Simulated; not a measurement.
# Ag2Te4Ga2, r2SCAN: a self-consistent calculation at fixed positions

Program: an electronic-structure code (development build), plane waves with its own PAW datasets. The cell matches entry 1509354 of the Crystallography Open Database, at 0.995 times its volume per atom.

## Input

Lengths are in Å, energies in eV and positions fractional. Keys for the starting density, mixing and convergence are left out.

```yaml
crystal:
  lattice:
    - [0.0, 6.276689, 0.0]
    - [6.276689, 0.0, 0.0]
    - [3.138344, 3.138344, -5.959261]
  atoms:
    - { symbol: Ag, position: [0.0, 0.0, 0.0] }
    - { symbol: Ag, position: [0.75, 0.25, 0.5] }
    - { symbol: Te, position: [0.375, 0.385, 0.75] }
    - { symbol: Te, position: [0.615, 0.125, 0.25] }
    - { symbol: Te, position: [0.875, 0.865, 0.75] }
    - { symbol: Te, position: [0.135, 0.625, 0.25] }
    - { symbol: Ga, position: [0.5, 0.5, 0.0] }
    - { symbol: Ga, position: [0.25, 0.75, 0.5] }
kpoints:
  mp_grid: { grid: [3, 3, 3], shift: [0.0, 0.0, 0.5] }
magnetization:
  spin_polarized: false
scf:
  occupations: { method: fermi_dirac, width: 0.0244 }
  lower_state_search: "off"
hamiltonian:
  pseudopotentials: { kind: paw }
  xc: r2scan
basis:
  ecutwfc: 500
```

## Result

- Free energy: -50770.3224 eV per cell, -6346.2903 eV per atom (its zero depends on the PAW datasets)
- Energy extrapolated to zero smearing: -50770.3224 eV per cell
- Valence electrons: 128
- k-points at the start of the run: 6
- Spin: not polarised

Electrons near each atom are the smooth valence density's integral over a sphere (radii in Å: Ag 1.40, Te 1.40, Ga 1.40). The spheres may overlap, only waves up to 11 Å⁻¹ are summed, and the values aren't ionic charges.

| Atom | Electrons |
|---|---|
| Ag 1 | 18.17 |
| Ag 2 | 18.17 |
| Te 3 | 14.22 |
| Te 4 | 14.22 |
| Te 5 | 14.22 |
| Te 6 | 14.22 |
| Ga 7 | 12.02 |
| Ga 8 | 12.02 |

Long-wave Fourier components of the smooth valence density, as its integral over the cell times exp(-iG·r), in electrons:

| h k l | d, Å | Re | Im |
|---|---|---|---|
| 0 1 0 | 5.554 | 4.13 | -4.13 |
| 0 1 1 | 5.554 | 4.13 | 4.13 |
| 1 0 0 | 5.554 | 4.13 | 4.13 |
| 1 0 1 | 5.554 | 4.13 | -4.13 |
| 1 1 0 | 3.559 | 47.8 | 42.8 |
| 1 1 2 | 3.559 | 47.8 | -42.8 |
| 1 -1 1 | 3.559 | 47.8 | 42.8 |
| 1 -1 -1 | 3.559 | 47.8 | -42.8 |
| 0 1 -1 | 3.357 | 5.04 | 5.04 |
| 1 0 -1 | 3.357 | 5.04 | -5.04 |
| 0 1 2 | 3.357 | 5.04 | -5.04 |
| 1 0 2 | 3.357 | 5.04 | 5.04 |
| 0 2 1 | 3.138 | 5.74 | 0.00 |
| 2 0 1 | 3.138 | 5.74 | 0.00 |

This state isn't known to be the ground state.
